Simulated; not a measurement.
# ZnNd, HSE06: a self-consistent calculation at fixed positions

Program: an electronic-structure code (development build), plane waves with its own PAW datasets. The cell is a known structure type with other elements put in, at an estimated volume. It was generated, and needn't be a real material.

## Input

Lengths are in Å, energies in eV and positions fractional. Keys for the starting density, mixing and convergence are left out.

```yaml
crystal:
  lattice:
    - [3.824849, 0.0, 0.0]
    - [0.0, 3.824849, 0.0]
    - [0.0, 0.0, 3.824849]
  atoms:
    - { symbol: Zn, position: [0.0, 0.0, 0.0], spin: 0.0 }
    - { symbol: Nd, position: [0.5, 0.5, 0.5], spin: 3.0 }
kpoints:
  mp_grid: { grid: [5, 5, 5], shift: [0, 0, 0] }
magnetization:
  spin_polarized: true
scf:
  occupations: { method: fermi_dirac, width: 0.0251 }
hamiltonian:
  pseudopotentials: { kind: paw }
  xc: hse06
basis:
  ecutwfc: 420
```

## Result

- Free energy: -10653.3836 eV per cell, -5326.6918 eV per atom (its zero depends on the PAW datasets)
- Energy extrapolated to zero smearing: -10653.3825 eV per cell
- Valence electrons: 26
- k-points at the start of the run: 10
- Spin: collinear
- Total spin moment of the cell: about 3.9 μB

Electrons near each atom are the smooth valence density's integral over a sphere (radii in Å: Zn 1.40, Nd 1.40). The spheres may overlap, only waves up to 11 Å⁻¹ are summed, and the values aren't ionic charges. The spin moments are the program's own, from other spheres that don't overlap.

| Atom | Electrons | Spin moment, μB |
|---|---|---|
| Zn 1 | 11.05 | 0.09 |
| Nd 2 | 11.40 | 3.37 |

Long-wave Fourier components of the smooth valence density, as its integral over the cell times exp(-iG·r), in electrons:

| h k l | d, Å | Re | Im |
|---|---|---|---|
| 0 0 1 | 3.825 | 1.19 | 0.00 |
| 0 1 0 | 3.825 | 1.19 | 0.00 |
| 1 0 0 | 3.825 | 1.19 | 0.00 |
| 0 1 1 | 2.705 | 13.5 | 0.00 |
| 0 1 -1 | 2.705 | 13.5 | 0.00 |
| 1 0 1 | 2.705 | 13.5 | 0.00 |
| 1 0 -1 | 2.705 | 13.5 | 0.00 |
| 1 1 0 | 2.705 | 13.5 | 0.00 |
| 1 -1 0 | 2.705 | 13.5 | 0.00 |
| 1 1 1 | 2.208 | 2.84 | 0.00 |
| 1 1 -1 | 2.208 | 2.84 | 0.00 |
| 1 -1 1 | 2.208 | 2.84 | 0.00 |
| 1 -1 -1 | 2.208 | 2.84 | 0.00 |
| 0 0 2 | 1.912 | 9.04 | 0.00 |

This state isn't known to be the ground state. A hybrid can settle in a wrong state on a partly filled d or f shell, so these values are doubtful.
